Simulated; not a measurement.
# O4SrAsLi2, PBE: a self-consistent calculation at fixed positions

Program: an electronic-structure code (development build), plane waves with its own PAW datasets. The cell is a known structure type with other elements put in, at an estimated volume. It was generated, and needn't be a real material.

## Input

Lengths are in Å, energies in eV and positions fractional. Keys for the starting density, mixing and convergence are left out.

```yaml
crystal:
  lattice:
    - [-2.683701, 2.683701, 3.442717]
    - [2.683701, -2.683701, 3.442717]
    - [2.683701, 2.683701, -3.442717]
  atoms:
    - { symbol: O, position: [0.348, 0.348, 0.398] }
    - { symbol: O, position: [0.652, 0.05, 0.0] }
    - { symbol: O, position: [0.95, 0.95, 0.602] }
    - { symbol: O, position: [0.05, 0.652, 0.0] }
    - { symbol: Sr, position: [0.5, 0.5, 0.0] }
    - { symbol: As, position: [0.0, 0.0, 0.0] }
    - { symbol: Li, position: [0.75, 0.25, 0.5] }
    - { symbol: Li, position: [0.25, 0.75, 0.5] }
kpoints:
  mp_grid: { grid: [4, 4, 5], shift: [0.5, 0.5, 0.5] }
magnetization:
  spin_polarized: false
scf:
  occupations: { method: fermi_dirac }
  lower_state_search: "off"
hamiltonian:
  pseudopotentials: { kind: paw }
  xc: pbe
basis:
  ecutwfc: 420
```

## Result

- Free energy: -11084.6276 eV per cell, -1385.5784 eV per atom (its zero depends on the PAW datasets)
- Energy extrapolated to zero smearing: -11084.5848 eV per cell
- Valence electrons: 55
- k-points at the start of the run: 26
- Spin: not polarised

Electrons near each atom are the smooth valence density's integral over a sphere (radii in Å: O 0.95, Sr 1.40, As 1.40, Li 1.40). The spheres may overlap, only waves up to 11 Å⁻¹ are summed, and the values aren't ionic charges.

| Atom | Electrons |
|---|---|
| O 1 | 5.70 |
| O 2 | 5.70 |
| O 3 | 5.70 |
| O 4 | 5.70 |
| Sr 5 | 8.11 |
| As 6 | 15.39 |
| Li 7 | 3.25 |
| Li 8 | 3.25 |

Long-wave Fourier components of the smooth valence density, as its integral over the cell times exp(-iG·r), in electrons:

| h k l | d, Å | Re | Im |
|---|---|---|---|
| 0 1 0 | 4.233 | 9.24 | 0.00 |
| 0 1 -1 | 4.233 | 9.24 | 0.00 |
| 1 0 0 | 4.233 | 9.24 | 0.00 |
| 1 0 -1 | 4.233 | 9.24 | 0.00 |
| 0 0 1 | 3.795 | 15.0 | 0.00 |
| 1 -1 0 | 3.795 | 15.0 | 0.00 |
| 1 1 -1 | 3.443 | 6.15 | 0.00 |
| 1 -1 1 | 2.684 | 3.28 | 0.00 |
| 1 -1 -1 | 2.684 | 3.28 | 0.00 |
| 0 2 -1 | 2.550 | 15.6 | -13.8 |
| 1 1 0 | 2.550 | 15.6 | 13.8 |
| 1 1 -2 | 2.550 | 15.6 | 13.8 |
| 2 0 -1 | 2.550 | 15.6 | -13.8 |
| 0 1 1 | 2.267 | 2.84 | 6.50 |

This state isn't known to be the ground state.
